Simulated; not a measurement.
# Sr2Ga3Na3, PBE: a self-consistent calculation at fixed positions

Program: an electronic-structure code (development build), plane waves with its own PAW datasets. The cell is a crystal's, with a point defect. It was generated, and needn't be a real material.

## Input

Lengths are in Å, energies in eV and positions fractional. Keys for the starting density, mixing and convergence are left out.

```yaml
crystal:
  lattice:
    - [3.643556, 6.443464, 0.075368]
    - [-3.993905, 6.645738, -0.005013]
    - [0.047074, 0.023789, 4.481152]
  atoms:
    - { symbol: Sr, position: [0.409262, 0.011201, 0.487362] }
    - { symbol: Sr, position: [0.992328, 0.588711, 0.490796] }
    - { symbol: Ga, position: [0.008469, 0.999933, 0.51562] }
    - { symbol: Ga, position: [0.337656, 0.329299, 0.993729] }
    - { symbol: Ga, position: [0.659254, 0.672751, 0.983026] }
    - { symbol: Na, position: [0.236396, 0.756987, 0.986369] }
    - { symbol: Na, position: [0.764993, 0.001682, 0.984136] }
    - { symbol: Na, position: [0.000345, 0.230336, 0.005856] }
kpoints:
  mp_grid: { grid: [3, 3, 4], shift: [0.0, 0.0, 0.5] }
magnetization:
  spin_polarized: false
scf:
  occupations: { method: fermi_dirac, width: 0.0499 }
  lower_state_search: "off"
hamiltonian:
  pseudopotentials: { kind: paw }
  xc: pbe
basis:
  ecutwfc: 420
```

## Result

- Free energy: -22895.0259 eV per cell, -2861.8782 eV per atom (its zero depends on the PAW datasets)
- Energy extrapolated to zero smearing: -22894.9953 eV per cell
- Valence electrons: 86
- k-points at the start of the run: 18
- Spin: not polarised

Electrons near each atom are the smooth valence density's integral over a sphere (radii in Å: Sr 1.40, Ga 1.40, Na 1.40). The spheres may overlap, only waves up to 11 Å⁻¹ are summed, and the values aren't ionic charges.

| Atom | Electrons |
|---|---|
| Sr 1 | 8.12 |
| Sr 2 | 8.09 |
| Ga 3 | 11.92 |
| Ga 4 | 11.82 |
| Ga 5 | 11.82 |
| Na 6 | 8.41 |
| Na 7 | 8.44 |
| Na 8 | 8.42 |

Long-wave Fourier components of the smooth valence density, as its integral over the cell times exp(-iG·r), in electrons:

| h k l | d, Å | Re | Im |
|---|---|---|---|
| 0 1 0 | 6.747 | 11.5 | 3.80 |
| 1 1 0 | 6.537 | -4.03 | -0.26 |
| 1 0 0 | 6.441 | 10.2 | -4.75 |
| 0 0 1 | 4.480 | 20.2 | 2.88 |
| 1 2 0 | 3.874 | 21.9 | 4.46 |
| 1 -1 0 | 3.814 | 15.4 | 6.32 |
| 0 1 -1 | 3.755 | -10.7 | -3.50 |
| 1 0 1 | 3.720 | -13.9 | 3.24 |
| 1 1 1 | 3.716 | -1.80 | 2.38 |
| 0 1 1 | 3.710 | -13.3 | -1.75 |
| 2 1 0 | 3.700 | 22.4 | -6.08 |
| 1 1 -1 | 3.676 | -1.02 | -0.81 |
| 1 0 -1 | 3.638 | -12.1 | 2.92 |
| 0 2 0 | 3.374 | -0.16 | -6.47 |

This state isn't known to be the ground state.
